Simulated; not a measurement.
# Li4Si2Ba2, PBE: a self-consistent calculation at fixed positions

Program: an electronic-structure code (development build), plane waves with its own PAW datasets. The cell matches entry 7221325 of the Crystallography Open Database, at 1.038 times its volume per atom.

## Input

Lengths are in Å, energies in eV and positions fractional. Keys for the starting density, mixing and convergence are left out.

```yaml
crystal:
  lattice:
    - [4.79871854, 0.0, 0.0]
    - [0.0, 6.83361818, 0.0]
    - [0.0, 0.0, 6.32742424]
  atoms:
    - { symbol: Li, position: [0.0, 0.25, 0.598] }
    - { symbol: Li, position: [0.0, 0.75, 0.598] }
    - { symbol: Li, position: [0.5, 0.25, 0.402] }
    - { symbol: Li, position: [0.5, 0.75, 0.402] }
    - { symbol: Si, position: [0.0, 0.5, 0.302] }
    - { symbol: Si, position: [0.5, 0.0, 0.698] }
    - { symbol: Ba, position: [0.0, 0.0, 0.098] }
    - { symbol: Ba, position: [0.5, 0.5, 0.902] }
kpoints:
  mp_grid: { grid: [4, 3, 3], shift: [0.5, 0.0, 0.0] }
magnetization:
  spin_polarized: false
scf:
  occupations: { method: fermi_dirac }
  lower_state_search: "off"
hamiltonian:
  pseudopotentials: { kind: paw }
  xc: pbe
basis:
  ecutwfc: 420
```

## Result

- Free energy: -13991.2929 eV per cell, -1748.9116 eV per atom (its zero depends on the PAW datasets)
- Energy extrapolated to zero smearing: -13991.2661 eV per cell
- Valence electrons: 40
- k-points at the start of the run: 8
- Spin: not polarised

Electrons near each atom are the smooth valence density's integral over a sphere (radii in Å: Li 1.40, Si 1.40, Ba 1.40). The spheres may overlap, only waves up to 11 Å⁻¹ are summed, and the values aren't ionic charges.

| Atom | Electrons |
|---|---|
| Li 1 | 2.66 |
| Li 2 | 2.66 |
| Li 3 | 2.66 |
| Li 4 | 2.66 |
| Si 5 | 3.04 |
| Si 6 | 3.04 |
| Ba 7 | 7.36 |
| Ba 8 | 7.36 |

Long-wave Fourier components of the smooth valence density, as the integral over the cell of the density times exp(-iG·r), in electrons:

| h k l | d, Å | Re | Im |
|---|---|---|---|
| 0 0 1 | 6.327 | 1.71 | 0.00 |
| 0 1 1 | 4.643 | 0.00 | -2.04 |
| 0 1 -1 | 4.643 | 0.00 | 2.04 |
| 1 1 0 | 3.927 | 6.07 | 0.00 |
| 1 -1 0 | 3.927 | 6.07 | 0.00 |
| 1 0 1 | 3.824 | 0.00 | -4.61 |
| 1 0 -1 | 3.824 | 0.00 | 4.61 |
| 0 2 0 | 3.417 | 3.64 | 0.00 |
| 1 1 1 | 3.337 | 7.57 | 0.00 |
| 1 1 -1 | 3.337 | 7.57 | 0.00 |
| 1 -1 1 | 3.337 | 7.57 | 0.00 |
| 1 -1 -1 | 3.337 | 7.57 | 0.00 |
| 0 0 2 | 3.164 | 3.17 | 0.00 |
| 0 2 1 | 3.006 | 11.0 | 0.00 |

This state isn't known to be the ground state.
